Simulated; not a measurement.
# Se2Cd4, PBE: a self-consistent calculation at fixed positions

Program: an electronic-structure code (development build), plane waves with its own PAW datasets. The cell is a known structure type with other elements put in, at an estimated volume. It was generated, and needn't be a real material.

## Input

Lengths are in Å, energies in eV and positions fractional. Keys for the starting density, mixing and convergence are left out.

```yaml
crystal:
  lattice:
    - [6.02084, 0.0, 0.0]
    - [-3.01042, 5.214203, 0.0]
    - [0.0, 0.0, 7.865149]
  atoms:
    - { symbol: Se, position: [0.3333, 0.6667, 0.25] }
    - { symbol: Se, position: [0.6666, 0.3333, 0.75] }
    - { symbol: Cd, position: [0.0, 0.0, 0.0] }
    - { symbol: Cd, position: [0.0, 0.0, 0.5] }
    - { symbol: Cd, position: [0.6667, 0.3333, 0.25] }
    - { symbol: Cd, position: [0.3334, 0.6667, 0.75] }
kpoints:
  mp_grid: { grid: [4, 4, 3], shift: [0.0, 0.0, 0.0] }
magnetization:
  spin_polarized: false
scf:
  occupations: { method: fermi_dirac }
  lower_state_search: "off"
hamiltonian:
  pseudopotentials: { kind: paw }
  xc: pbe
basis:
  ecutwfc: 420
```

## Result

- Free energy: -43952.8520 eV per cell, -7325.4753 eV per atom (its zero depends on the PAW datasets)
- Energy extrapolated to zero smearing: -43952.7768 eV per cell
- Valence electrons: 112
- k-points at the start of the run: 14
- Spin: not polarised

Electrons near each atom are the smooth valence density's integral over a sphere (radii in Å: Se 1.40, Cd 1.40). The spheres may overlap, only waves up to 11 Å⁻¹ are summed, and the values aren't ionic charges.

| Atom | Electrons |
|---|---|
| Se 1 | 14.61 |
| Se 2 | 14.61 |
| Cd 3 | 18.47 |
| Cd 4 | 18.47 |
| Cd 5 | 18.39 |
| Cd 6 | 18.39 |

Long-wave Fourier components of the smooth valence density, as its integral over the cell times exp(-iG·r), in electrons:

| h k l | d, Å | Re | Im |
|---|---|---|---|
| 0 1 0 | 5.214 | 3.32 | 0.00 |
| 1 0 0 | 5.214 | 3.30 | 0.00 |
| 1 -1 0 | 5.214 | 3.30 | 0.00 |
| 0 1 1 | 4.346 | -5.24 | 0.00 |
| 0 1 -1 | 4.346 | 5.24 | 0.00 |
| 1 0 1 | 4.346 | 5.24 | -0.02 |
| 1 0 -1 | 4.346 | -5.24 | 0.02 |
| 1 -1 1 | 4.346 | -5.24 | 0.02 |
| 1 -1 -1 | 4.346 | 5.24 | -0.02 |
| 0 0 2 | 3.933 | -25.0 | 0.00 |
| 0 1 2 | 3.140 | 52.6 | 0.00 |
| 0 1 -2 | 3.140 | 52.6 | 0.00 |
| 1 0 2 | 3.140 | 52.6 | 0.00 |
| 1 0 -2 | 3.140 | 52.6 | 0.00 |

This state isn't known to be the ground state.
